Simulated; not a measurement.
# Os2Co2F6, PBE: a self-consistent calculation at fixed positions

Program: an electronic-structure code (development build), plane waves with its own PAW datasets. The cell is a known structure type with other elements put in, then strained and with its atoms displaced. It was generated, and needn't be a real material.

## Input

Lengths are in Å, energies in eV and positions fractional. Keys for the starting density, mixing and convergence are left out.

```yaml
crystal:
  lattice:
    - [2.839164, -0.000491, -0.009914]
    - [1.420381, -4.893583, -0.005517]
    - [0.023566, -0.000818, -6.991631]
  atoms:
    - { symbol: Os, position: [0.64634, 0.566873, 0.764644] }
    - { symbol: Os, position: [0.202603, 0.515477, 0.254859] }
    - { symbol: Co, position: [0.937873, 0.99666, 0.975414] }
    - { symbol: Co, position: [0.058638, 0.935955, 0.503657] }
    - { symbol: F, position: [0.018671, 0.85193, 0.734449] }
    - { symbol: F, position: [0.872551, 0.217836, 0.270236] }
    - { symbol: F, position: [0.573558, 0.754231, 0.021493] }
    - { symbol: F, position: [0.373224, 0.247773, 0.566463] }
    - { symbol: F, position: [0.28365, 0.272971, 0.966827] }
    - { symbol: F, position: [0.47783, 0.738016, 0.43533] }
kpoints:
  mp_grid: { grid: [7, 4, 3], shift: [0.5, 0.5, 0.0] }
magnetization:
  spin_polarized: false
scf:
  occupations: { method: fermi_dirac }
  lower_state_search: "off"
hamiltonian:
  pseudopotentials: { kind: paw }
  xc: pbe
basis:
  ecutwfc: 420
```

## Result

- Free energy: -37846.0061 eV per cell, -3784.6006 eV per atom (its zero depends on the PAW datasets)
- Energy extrapolated to zero smearing: -37845.8120 eV per cell
- Valence electrons: 108
- k-points at the start of the run: 42
- Spin: not polarised

Electrons near each atom are the smooth valence density's integral over a sphere (radii in Å: Os 1.40, Co 1.39, F 0.96). The spheres may overlap, only waves up to 11 Å⁻¹ are summed, and the values aren't ionic charges.

| Atom | Electrons |
|---|---|
| Os 1 | 15.02 |
| Os 2 | 14.95 |
| Co 3 | 17.67 |
| Co 4 | 19.95 |
| F 5 | 7.02 |
| F 6 | 6.78 |
| F 7 | 6.83 |
| F 8 | 6.69 |
| F 9 | 6.74 |
| F 10 | 7.35 |

Long-wave Fourier components of the smooth valence density, as its integral over the cell times exp(-iG·r), in electrons:

| h k l | d, Å | Re | Im |
|---|---|---|---|
| 0 0 1 | 6.992 | 0.10 | 3.32 |
| 0 1 0 | 4.893 | 8.30 | 11.4 |
| 0 1 1 | 4.009 | -7.86 | 1.37 |
| 0 1 -1 | 4.008 | 6.85 | -10.1 |
| 0 0 2 | 3.496 | 13.2 | 6.98 |
| 0 1 2 | 2.845 | 31.8 | 2.13 |
| 0 1 -2 | 2.844 | 36.9 | 1.71 |
| 1 1 0 | 2.727 | 21.1 | 2.22 |
| 1 0 0 | 2.727 | 14.1 | -5.15 |
| 1 1 1 | 2.546 | -2.11 | 3.75 |
| 1 0 1 | 2.546 | -6.65 | 7.55 |
| 1 1 -1 | 2.535 | -9.74 | 0.12 |
| 1 0 -1 | 2.534 | 7.79 | 12.8 |
| 0 2 0 | 2.447 | 6.59 | 5.11 |

This state isn't known to be the ground state.
